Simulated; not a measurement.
# ErCd2, r2SCAN: a self-consistent calculation at fixed positions

Program: an electronic-structure code (development build), plane waves with its own PAW datasets. The cell is a known structure type with other elements put in, at an estimated volume. It was generated, and needn't be a real material.

## Input

Lengths are in Å, energies in eV and positions fractional. Keys for the starting density, mixing and convergence are left out.

```yaml
crystal:
  lattice:
    - [4.972027, 0.0, 0.0]
    - [-2.486014, 4.305905, 0.0]
    - [0.0, 0.0, 3.218366]
  atoms:
    - { symbol: Er, position: [0.0, 0.0, 0.0] }
    - { symbol: Cd, position: [0.3333, 0.6667, 0.5] }
    - { symbol: Cd, position: [0.6666, 0.3333, 0.5] }
kpoints:
  mp_grid: { grid: [4, 4, 6], shift: [0.0, 0.0, 0.5] }
magnetization:
  spin_polarized: false
scf:
  occupations: { method: fermi_dirac }
  lower_state_search: "off"
hamiltonian:
  pseudopotentials: { kind: paw }
  xc: r2scan
basis:
  ecutwfc: 500
```

## Result

- Free energy: -28634.0202 eV per cell, -9544.6734 eV per atom (its zero depends on the PAW datasets)
- Energy extrapolated to zero smearing: -28633.8169 eV per cell
- Valence electrons: 62
- k-points at the start of the run: 21
- Spin: not polarised

Electrons near each atom are the smooth valence density's integral over a sphere (radii in Å: Er 1.40, Cd 1.40). The spheres may overlap, only waves up to 11 Å⁻¹ are summed, and the values aren't ionic charges.

| Atom | Electrons |
|---|---|
| Er 1 | 20.01 |
| Cd 2 | 18.87 |
| Cd 3 | 18.87 |

Long-wave Fourier components of the smooth valence density, as the integral over the cell of the density times exp(-iG·r), in electrons:

| h k l | d, Å | Re | Im |
|---|---|---|---|
| 0 1 0 | 4.306 | 1.22 | 0.00 |
| 1 0 0 | 4.306 | 1.21 | -0.01 |
| 1 -1 0 | 4.306 | 1.21 | -0.01 |
| 0 0 1 | 3.218 | -13.1 | 0.00 |
| 0 1 1 | 2.578 | 25.1 | 0.00 |
| 0 1 -1 | 2.578 | 25.1 | 0.00 |
| 1 0 1 | 2.578 | 25.1 | 0.00 |
| 1 0 -1 | 2.578 | 25.1 | 0.00 |
| 1 -1 1 | 2.578 | 25.1 | 0.00 |
| 1 -1 -1 | 2.578 | 25.1 | 0.00 |
| 1 1 0 | 2.486 | 35.8 | 0.01 |
| 1 -2 0 | 2.486 | 35.8 | 0.01 |
| 2 -1 0 | 2.486 | 35.8 | 0.01 |
| 0 2 0 | 2.153 | 1.17 | 0.00 |

A later search on this cell and these settings reached a state 19 meV per atom lower, so the state above isn't the ground state. Spin polarisation was switched off, and a magnetic state may lie much lower.
